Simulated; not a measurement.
# CaMgCoSb2, PBE: a self-consistent calculation at fixed positions

Program: an electronic-structure code (development build), plane waves with its own PAW datasets. The cell is a crystal's, with a point defect. It was generated, and needn't be a real material.

## Input

Lengths are in Å, energies in eV and positions fractional. Keys for the starting density, mixing and convergence are left out.

```yaml
crystal:
  lattice:
    - [4.500633, 0.017903, -0.019342]
    - [-2.234812, 3.98616, 0.09266]
    - [-0.031463, 0.155872, 7.441337]
  atoms:
    - { symbol: Ca, position: [0.035792, 0.059949, 0.96872] }
    - { symbol: Mg, position: [0.378304, 0.675417, 0.618402] }
    - { symbol: Co, position: [0.729462, 0.383593, 0.356719] }
    - { symbol: Sb, position: [0.357476, 0.71594, 0.250907] }
    - { symbol: Sb, position: [0.749926, 0.434527, 0.735933] }
kpoints:
  mp_grid: { grid: [5, 5, 3], shift: [0.0, 0.0, 0.0] }
magnetization:
  spin_polarized: false
scf:
  occupations: { method: fermi_dirac }
  lower_state_search: "off"
hamiltonian:
  pseudopotentials: { kind: paw }
  xc: pbe
basis:
  ecutwfc: 420
```

## Result

- Free energy: -21836.5911 eV per cell, -4367.3182 eV per atom (its zero depends on the PAW datasets)
- Energy extrapolated to zero smearing: -21836.5020 eV per cell
- Valence electrons: 67
- k-points at the start of the run: 38
- Spin: not polarised

Electrons near each atom are the smooth valence density's integral over a sphere (radii in Å: Ca 1.40, Mg 1.40, Co 1.39, Sb 1.40). The spheres may overlap, only waves up to 11 Å⁻¹ are summed, and the values aren't ionic charges.

| Atom | Electrons |
|---|---|
| Ca 1 | 8.40 |
| Mg 2 | 9.07 |
| Co 3 | 16.21 |
| Sb 4 | 13.15 |
| Sb 5 | 13.33 |

Long-wave Fourier components of the smooth valence density, as its integral over the cell times exp(-iG·r), in electrons:

| h k l | d, Å | Re | Im |
|---|---|---|---|
| 0 0 1 | 7.436 | -9.47 | -4.69 |
| 0 1 0 | 3.992 | -20.1 | 1.33 |
| 1 0 0 | 3.934 | -7.60 | 9.49 |
| 1 -1 0 | 3.907 | -14.7 | -4.65 |
| 0 0 2 | 3.718 | -17.2 | 6.60 |
| 0 1 1 | 3.580 | 18.2 | -1.74 |
| 1 -1 -1 | 3.499 | 9.62 | -4.72 |
| 1 0 1 | 3.496 | 7.54 | -1.56 |
| 1 0 -1 | 3.459 | 14.4 | -11.7 |
| 0 1 -1 | 3.458 | 12.6 | -0.97 |
| 1 -1 1 | 3.419 | 15.6 | 11.2 |
| 0 1 2 | 2.779 | 29.6 | -6.69 |
| 1 -1 -2 | 2.732 | 0.10 | 6.71 |
| 1 0 2 | 2.720 | -4.59 | -0.57 |

This state isn't known to be the ground state.
